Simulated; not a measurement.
# In2ZnTe4, a composed functional: a self-consistent calculation at fixed positions

Program: an electronic-structure code (development build), plane waves with its own PAW datasets. The cell is strained, with displaced atoms. It was generated, and needn't be a real material.

## Input

Lengths are in Å, energies in eV and positions fractional. Keys for the starting density, mixing and convergence are left out.

```yaml
crystal:
  lattice:
    - [0.095896, 6.02947, -0.011439]
    - [6.015188, 0.095896, -0.029636]
    - [3.085168, 3.074118, -5.980856]
  atoms:
    - { symbol: In, position: [0.513637, 0.53613, 0.000335] }
    - { symbol: In, position: [0.761776, 0.287552, 0.526131] }
    - { symbol: Zn, position: [0.950579, 0.006881, 0.051903] }
    - { symbol: Te, position: [0.360078, 0.396716, 0.763617] }
    - { symbol: Te, position: [0.656565, 0.137864, 0.244495] }
    - { symbol: Te, position: [0.906856, 0.820122, 0.772174] }
    - { symbol: Te, position: [0.126314, 0.570661, 0.325594] }
kpoints:
  mp_grid: { grid: [4, 4, 3], shift: [0.5, 0.0, 0.0] }
magnetization:
  spin_polarized: false
scf:
  occupations: { method: methfessel_paxton, width: 0.013 }
  lower_state_search: "off"
hamiltonian:
  pseudopotentials: { kind: paw }
  xc: { exchange: r2scan, correlation: pbe }
basis:
  ecutwfc: 500
```

## Result

- Free energy: -42524.9969 eV per cell, -6074.9996 eV per atom (its zero depends on the PAW datasets)
- Energy extrapolated to zero smearing: -42524.9969 eV per cell
- Valence electrons: 102
- k-points at the start of the run: 24
- Spin: not polarised

Electrons near each atom are the smooth valence density's integral over a sphere (radii in Å: In 1.40, Zn 1.40, Te 1.40). The spheres may overlap, only waves up to 11 Å⁻¹ are summed, and the values aren't ionic charges.

| Atom | Electrons |
|---|---|
| In 1 | 11.75 |
| In 2 | 11.76 |
| Zn 3 | 11.47 |
| Te 4 | 14.25 |
| Te 5 | 14.49 |
| Te 6 | 14.28 |
| Te 7 | 14.44 |

Long-wave Fourier components of the smooth valence density, as its integral over the cell times exp(-iG·r), in electrons:

| h k l | d, Å | Re | Im |
|---|---|---|---|
| 0 0 1 | 5.960 | 7.54 | -0.38 |
| 0 1 1 | 5.390 | 0.27 | 3.44 |
| 1 0 1 | 5.386 | -0.72 | -3.01 |
| 1 0 0 | 5.371 | 4.75 | 13.3 |
| 0 1 0 | 5.347 | -10.5 | -8.73 |
| 1 1 1 | 4.326 | 9.92 | -2.28 |
| 1 -1 0 | 4.191 | 7.82 | 5.23 |
| 1 1 2 | 3.517 | 11.3 | -51.4 |
| 1 1 0 | 3.485 | 23.1 | 38.6 |
| 1 -1 -1 | 3.435 | 22.1 | -31.1 |
| 1 -1 1 | 3.421 | 39.3 | 37.4 |
| 0 1 2 | 3.330 | -8.60 | -16.4 |
| 1 0 2 | 3.323 | 9.40 | 10.7 |
| 1 0 -1 | 3.312 | -7.38 | 0.56 |

This state isn't known to be the ground state.
